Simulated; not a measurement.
# ErB2Os3, LDA +U: a self-consistent calculation at fixed positions

Program: an electronic-structure code (development build), plane waves with its own PAW datasets. The cell is a known structure type with other elements put in, then strained and with its atoms displaced. It was generated, and needn't be a real material.

## Input

Lengths are in Å, energies in eV and positions fractional. Keys for the starting density, mixing and convergence are left out.

```yaml
crystal:
  lattice:
    - [5.54565, -0.0428, -0.00574]
    - [-2.809891, 4.780405, -0.007815]
    - [-0.003093, -0.006648, 3.055431]
  atoms:
    - { symbol: Er, position: [0.975783, 0.961754, 0.99091] }
    - { symbol: B, position: [0.35071, 0.679746, 0.057504] }
    - { symbol: B, position: [0.653423, 0.33741, 0.972091] }
    - { symbol: Os, position: [0.484182, 0.973122, 0.513107] }
    - { symbol: Os, position: [0.508554, 0.511427, 0.453269] }
    - { symbol: Os, position: [0.996616, 0.512249, 0.493898] }
kpoints:
  mp_grid: { grid: [4, 4, 6], shift: [0.5, 0.5, 0.0] }
magnetization:
  spin_polarized: false
scf:
  occupations: { method: cold, width: 0.0811 }
hamiltonian:
  pseudopotentials: { kind: paw }
  xc: lda
  hubbard:
    projectors: all-electron-ortho-atomic
    sites: [{ species: Er, l: f, u_eff: 6.22 }]
basis:
  ecutwfc: 420
```

## Result

- Free energy: -45514.8595 eV per cell, -7585.8099 eV per atom (its zero depends on the PAW datasets)
- Energy extrapolated to zero smearing: -45514.8606 eV per cell
- Valence electrons: 76
- k-points at the start of the run: 48
- Spin: not polarised

Electrons near each atom are the smooth valence density's integral over a sphere (radii in Å: Er 1.40, B 1.15, Os 1.40). The spheres may overlap, only waves up to 11 Å⁻¹ are summed, and the values aren't ionic charges.

| Atom | Electrons |
|---|---|
| Er 1 | 20.27 |
| B 2 | 3.61 |
| B 3 | 3.20 |
| Os 4 | 15.29 |
| Os 5 | 15.32 |
| Os 6 | 15.13 |

Eigenvalues of the Hubbard occupation matrices (for one spin):

- Er 1 4f: 0.00 0.95 0.98 0.98 0.99 0.99 1.00

Long-wave Fourier components of the smooth valence density, as its integral over the cell times exp(-iG·r), in electrons:

| h k l | d, Å | Re | Im |
|---|---|---|---|
| 1 -1 0 | 4.824 | 3.79 | -1.82 |
| 1 0 0 | 4.759 | 3.01 | 2.50 |
| 0 1 0 | 4.758 | 2.97 | 8.51 |
| 0 0 1 | 3.055 | -9.76 | -1.75 |
| 2 -1 0 | 2.773 | 7.77 | 0.49 |
| 1 -2 0 | 2.772 | 7.15 | -1.52 |
| 1 1 0 | 2.735 | 6.90 | 2.27 |
| 1 -1 1 | 2.582 | 20.6 | -2.84 |
| 1 -1 -1 | 2.581 | 19.4 | 0.56 |
| 0 1 -1 | 2.576 | 18.6 | -3.24 |
| 1 0 -1 | 2.576 | 19.4 | 0.03 |
| 1 0 1 | 2.566 | 18.5 | 4.41 |
| 0 1 1 | 2.566 | 19.5 | 4.63 |
| 2 -2 0 | 2.412 | 31.6 | -1.66 |

This state isn't known to be the ground state.
